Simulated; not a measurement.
# Lu2, a composed functional: a self-consistent calculation at fixed positions

Program: an electronic-structure code (development build), plane waves with its own PAW datasets. The cell is a known structure type with other elements put in, at an estimated volume. It was generated, and needn't be a real material.

## Input

Lengths are in Å, energies in eV and positions fractional. Keys for the starting density, mixing and convergence are left out.

```yaml
crystal:
  lattice:
    - [1.698047, 2.941102, 0.0]
    - [-1.698047, 2.941102, 0.0]
    - [0.0, 0.0, 5.545404]
  atoms:
    - { symbol: Lu, position: [0.33333, 0.33334, 0.25] }
    - { symbol: Lu, position: [0.66666, 0.66667, 0.75] }
kpoints:
  mp_grid: { grid: [6, 6, 3], shift: [0.0, 0.0, 0.5] }
magnetization:
  spin_polarized: false
scf:
  occupations: { method: fermi_dirac }
  lower_state_search: "off"
hamiltonian:
  pseudopotentials: { kind: paw }
  xc: { exchange: rpw86, correlation: pbe }
basis:
  ecutwfc: 420
```

## Result

- Free energy: -29605.5018 eV per cell, -14802.7509 eV per atom (its zero depends on the PAW datasets)
- Energy extrapolated to zero smearing: -29605.4506 eV per cell
- Valence electrons: 50
- k-points at the start of the run: 14
- Spin: not polarised

Electrons near each atom are the smooth valence density's integral over a sphere (radii in Å: Lu 1.40). The spheres may overlap, only waves up to 11 Å⁻¹ are summed, and the values aren't ionic charges.

| Atom | Electrons |
|---|---|
| Lu 1 | 22.90 |
| Lu 2 | 22.90 |

Long-wave Fourier components of the smooth valence density, as its integral over the cell times exp(-iG·r), in electrons:

| h k l | d, Å | Re | Im |
|---|---|---|---|
| 0 1 0 | 2.941 | -16.9 | 0.00 |
| 1 0 0 | 2.941 | -16.9 | 0.00 |
| 1 1 0 | 2.941 | -16.9 | 0.00 |
| 0 0 2 | 2.773 | -32.6 | 0.00 |
| 0 1 1 | 2.598 | -27.1 | 0.00 |
| 0 1 -1 | 2.598 | 27.1 | 0.00 |
| 1 0 1 | 2.598 | -27.1 | 0.00 |
| 1 0 -1 | 2.598 | 27.1 | 0.00 |
| 1 1 1 | 2.598 | 27.1 | 0.00 |
| 1 1 -1 | 2.598 | -27.1 | 0.00 |
| 0 1 2 | 2.018 | 12.8 | 0.00 |
| 0 1 -2 | 2.018 | 12.8 | 0.00 |
| 1 0 2 | 2.018 | 12.8 | 0.00 |
| 1 0 -2 | 2.018 | 12.8 | 0.00 |

This state isn't known to be the ground state.
